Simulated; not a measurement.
# La4Ca2Zn10, PBEsol: a self-consistent calculation at fixed positions

Program: an electronic-structure code (development build), plane waves with its own PAW datasets. The cell is a known structure type with other elements put in, at an estimated volume. It was generated, and needn't be a real material.

## Input

Lengths are in Å, energies in eV and positions fractional. Keys for the starting density, mixing and convergence are left out.

```yaml
crystal:
  lattice:
    - [4.568033, 0.0, 0.0]
    - [2.284017, -8.442738, 0.0]
    - [0.0, 0.0, -9.198344]
  atoms:
    - { symbol: La, position: [0.7941, 0.4118, 0.75] }
    - { symbol: La, position: [0.2059, 0.5882, 0.25] }
    - { symbol: La, position: [0.0, 0.0, 0.0] }
    - { symbol: La, position: [0.0, 0.0, 0.5] }
    - { symbol: Ca, position: [0.44414, 0.11172, 0.75] }
    - { symbol: Ca, position: [0.55586, 0.88828, 0.25] }
    - { symbol: Zn, position: [0.18537, 0.62926, 0.89151] }
    - { symbol: Zn, position: [0.81463, 0.37074, 0.39151] }
    - { symbol: Zn, position: [0.81463, 0.37074, 0.10849] }
    - { symbol: Zn, position: [0.18537, 0.62926, 0.60849] }
    - { symbol: Zn, position: [0.34295, 0.3141, 0.98612] }
    - { symbol: Zn, position: [0.65705, 0.6859, 0.48612] }
    - { symbol: Zn, position: [0.65705, 0.6859, 0.01388] }
    - { symbol: Zn, position: [0.34295, 0.3141, 0.51388] }
    - { symbol: Zn, position: [0.60411, 0.79178, 0.75] }
    - { symbol: Zn, position: [0.39589, 0.20822, 0.25] }
kpoints:
  mp_grid: { grid: [4, 2, 2], shift: [0.5, 0.0, 0.5] }
magnetization:
  spin_polarized: false
scf:
  occupations: { method: fermi_dirac, width: 0.0279 }
  lower_state_search: "off"
hamiltonian:
  pseudopotentials: { kind: paw }
  xc: pbesol
basis:
  ecutwfc: 420
```

## Result

- Free energy: -61043.3977 eV per cell, -3815.2124 eV per atom (its zero depends on the PAW datasets)
- Energy extrapolated to zero smearing: -61043.3784 eV per cell
- Valence electrons: 184
- k-points at the start of the run: 4
- Spin: not polarised

Electrons near each atom are the smooth valence density's integral over a sphere (radii in Å: La 1.40, Ca 1.40, Zn 1.40). The spheres may overlap, only waves up to 11 Å⁻¹ are summed, and the values aren't ionic charges.

| Atom | Electrons |
|---|---|
| La 1 | 8.22 |
| La 2 | 8.22 |
| La 3 | 8.20 |
| La 4 | 8.20 |
| Ca 5 | 8.67 |
| Ca 6 | 8.67 |
| Zn 7 | 11.29 |
| Zn 8 | 11.29 |
| Zn 9 | 11.29 |
| Zn 10 | 11.29 |
| Zn 11 | 11.38 |
| Zn 12 | 11.38 |
| Zn 13 | 11.38 |
| Zn 14 | 11.38 |
| Zn 15 | 11.26 |
| Zn 16 | 11.26 |

Long-wave Fourier components of the smooth valence density, as its integral over the cell times exp(-iG·r), in electrons:

| h k l | d, Å | Re | Im |
|---|---|---|---|
| 0 1 0 | 8.443 | -26.6 | 0.00 |
| 0 1 1 | 6.220 | -17.7 | 0.00 |
| 0 1 -1 | 6.220 | 17.7 | 0.00 |
| 0 0 2 | 4.599 | 13.1 | 0.00 |
| 1 0 0 | 4.410 | -19.2 | 0.00 |
| 1 1 0 | 4.410 | -19.2 | 0.00 |
| 0 2 0 | 4.221 | -26.1 | 0.00 |
| 0 1 2 | 4.039 | -13.9 | 0.00 |
| 0 1 -2 | 4.039 | -13.9 | 0.00 |
| 1 0 1 | 3.976 | 6.78 | 0.00 |
| 1 0 -1 | 3.976 | -6.78 | 0.00 |
| 1 1 1 | 3.976 | -6.77 | 0.00 |
| 1 1 -1 | 3.976 | 6.77 | 0.00 |
| 0 2 1 | 3.837 | 15.0 | 0.00 |

This state isn't known to be the ground state.
